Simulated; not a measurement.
# Br8Be4, PBEsol: a self-consistent calculation at fixed positions

Program: an electronic-structure code (development build), plane waves with its own PAW datasets. The cell is a slab in vacuum. It was generated, and needn't be a real material.

## Input

Lengths are in Å, energies in eV and positions fractional. Keys for the starting density, mixing and convergence are left out.

```yaml
crystal:
  lattice:
    - [5.369892, 0.0, 0.0]
    - [2.957555, -5.961945, 0.0]
    - [0.0, 0.0, 19.944862]
  atoms:
    - { symbol: Br, position: [0.967049, 0.116157, 0.064682] }
    - { symbol: Br, position: [0.131555, 0.695485, 0.30752] }
    - { symbol: Br, position: [0.248616, 0.506487, 0.14307] }
    - { symbol: Br, position: [0.494747, 0.053702, 0.389661] }
    - { symbol: Br, position: [0.647695, 0.752184, 0.013719] }
    - { symbol: Br, position: [0.847772, 0.311491, 0.254106] }
    - { symbol: Br, position: [0.540369, 0.877666, 0.211758] }
    - { symbol: Br, position: [0.790488, 0.438696, 0.449549] }
    - { symbol: Be, position: [0.486963, 0.587671, 0.234801] }
    - { symbol: Be, position: [0.666391, 0.157692, 0.477653] }
    - { symbol: Be, position: [0.953488, 0.588616, 0.235576] }
    - { symbol: Be, position: [0.202951, 0.153111, 0.479227] }
kpoints:
  mp_grid: { grid: [4, 3, 1], shift: [0.5, 0.5, 0.0] }
magnetization:
  spin_polarized: false
scf:
  occupations: { method: cold, width: 0.204 }
  lower_state_search: "off"
hamiltonian:
  pseudopotentials: { kind: paw }
  xc: pbesol
basis:
  ecutwfc: 420
```

## Result

- Free energy: -22254.8948 eV per cell, -1854.5746 eV per atom (its zero depends on the PAW datasets)
- Energy extrapolated to zero smearing: -22254.8897 eV per cell
- Valence electrons: 64
- k-points at the start of the run: 6
- Spin: not polarised

Electrons near each atom are the smooth valence density's integral over a sphere (radii in Å: Br 1.40, Be 1.31). The spheres may overlap, only waves up to 11 Å⁻¹ are summed, and the values aren't ionic charges.

| Atom | Electrons |
|---|---|
| Br 1 | 5.73 |
| Br 2 | 6.22 |
| Br 3 | 6.03 |
| Br 4 | 6.08 |
| Br 5 | 5.73 |
| Br 6 | 6.20 |
| Br 7 | 6.15 |
| Br 8 | 6.06 |
| Be 9 | 2.29 |
| Be 10 | 1.48 |
| Be 11 | 2.27 |
| Be 12 | 1.49 |

Long-wave Fourier components of the smooth valence density, as its integral over the cell times exp(-iG·r), in electrons:

| h k l | d, Å | Re | Im |
|---|---|---|---|
| 0 0 1 | 19.945 | 1.41 | -39.4 |
| 0 0 2 | 9.972 | -1.40 | -0.12 |
| 0 0 3 | 6.648 | 0.20 | -4.57 |
| 0 1 0 | 5.962 | -2.07 | 1.34 |
| 0 1 1 | 5.712 | 3.30 | 10.1 |
| 0 1 -1 | 5.712 | -0.66 | 4.04 |
| 0 1 2 | 5.117 | 5.09 | -2.58 |
| 0 1 -2 | 5.117 | 3.28 | -6.26 |
| 0 0 4 | 4.986 | 9.21 | 2.63 |
| 1 1 0 | 4.978 | -3.42 | -6.24 |
| 1 1 1 | 4.830 | 0.96 | 0.02 |
| 1 1 -1 | 4.830 | 2.02 | -1.56 |
| 1 0 0 | 4.811 | -0.75 | 6.41 |
| 1 0 1 | 4.676 | 2.34 | -1.22 |

This state isn't known to be the ground state.
